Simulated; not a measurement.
# TmAgCo4, PBE: a self-consistent calculation at fixed positions

Program: an electronic-structure code (development build), plane waves with its own PAW datasets. The cell is a known structure type with other elements put in, at an estimated volume. It was generated, and needn't be a real material.

## Input

Lengths are in Å, energies in eV and positions fractional. Keys for the starting density, mixing and convergence are left out.

```yaml
crystal:
  lattice:
    - [0.0, 3.480323, 3.480323]
    - [3.480323, 0.0, 3.480323]
    - [3.480323, 3.480323, 0.0]
  atoms:
    - { symbol: Tm, position: [0.75, 0.75, 0.75] }
    - { symbol: Ag, position: [0.0, 0.0, 0.0] }
    - { symbol: Co, position: [0.37437, 0.37437, 0.37437] }
    - { symbol: Co, position: [0.87689, 0.37437, 0.37437] }
    - { symbol: Co, position: [0.37437, 0.37437, 0.87689] }
    - { symbol: Co, position: [0.37437, 0.87689, 0.37437] }
kpoints:
  mp_grid: { grid: [5, 5, 5], shift: [0.0, 0.0, 0.0] }
magnetization:
  spin_polarized: false
scf:
  occupations: { method: cold, width: 0.2036 }
  lower_state_search: "off"
hamiltonian:
  pseudopotentials: { kind: paw }
  xc: pbe
basis:
  ecutwfc: 420
```

## Result

- Free energy: -41005.2999 eV per cell, -6834.2166 eV per atom (its zero depends on the PAW datasets)
- Energy extrapolated to zero smearing: -41005.3276 eV per cell
- Valence electrons: 110
- k-points at the start of the run: 10
- Spin: not polarised

Electrons near each atom are the smooth valence density's integral over a sphere (radii in Å: Tm 1.40, Ag 1.40, Co 1.39). The spheres may overlap, only waves up to 11 Å⁻¹ are summed, and the values aren't ionic charges.

| Atom | Electrons |
|---|---|
| Tm 1 | 20.96 |
| Ag 2 | 18.01 |
| Co 3 | 16.86 |
| Co 4 | 16.86 |
| Co 5 | 16.86 |
| Co 6 | 16.86 |

Long-wave Fourier components of the smooth valence density, as its integral over the cell times exp(-iG·r), in electrons:

| h k l | d, Å | Re | Im |
|---|---|---|---|
| 0 0 1 | 4.019 | -4.94 | -2.16 |
| 0 1 0 | 4.019 | -4.94 | -2.16 |
| 1 0 0 | 4.019 | -4.94 | -2.16 |
| 1 1 1 | 4.019 | -4.94 | 2.16 |
| 0 1 1 | 3.480 | -3.57 | 0.00 |
| 1 0 1 | 3.480 | -3.57 | 0.00 |
| 1 1 0 | 3.480 | -3.57 | 0.00 |
| 0 1 -1 | 2.461 | 24.4 | 0.00 |
| 1 0 -1 | 2.461 | 24.4 | 0.00 |
| 1 1 2 | 2.461 | 24.4 | 0.00 |
| 1 2 1 | 2.461 | 24.4 | 0.00 |
| 1 -1 0 | 2.461 | 24.4 | 0.00 |
| 2 1 1 | 2.461 | 24.4 | 0.00 |
| 1 1 -1 | 2.099 | 23.0 | 26.1 |

This state isn't known to be the ground state.
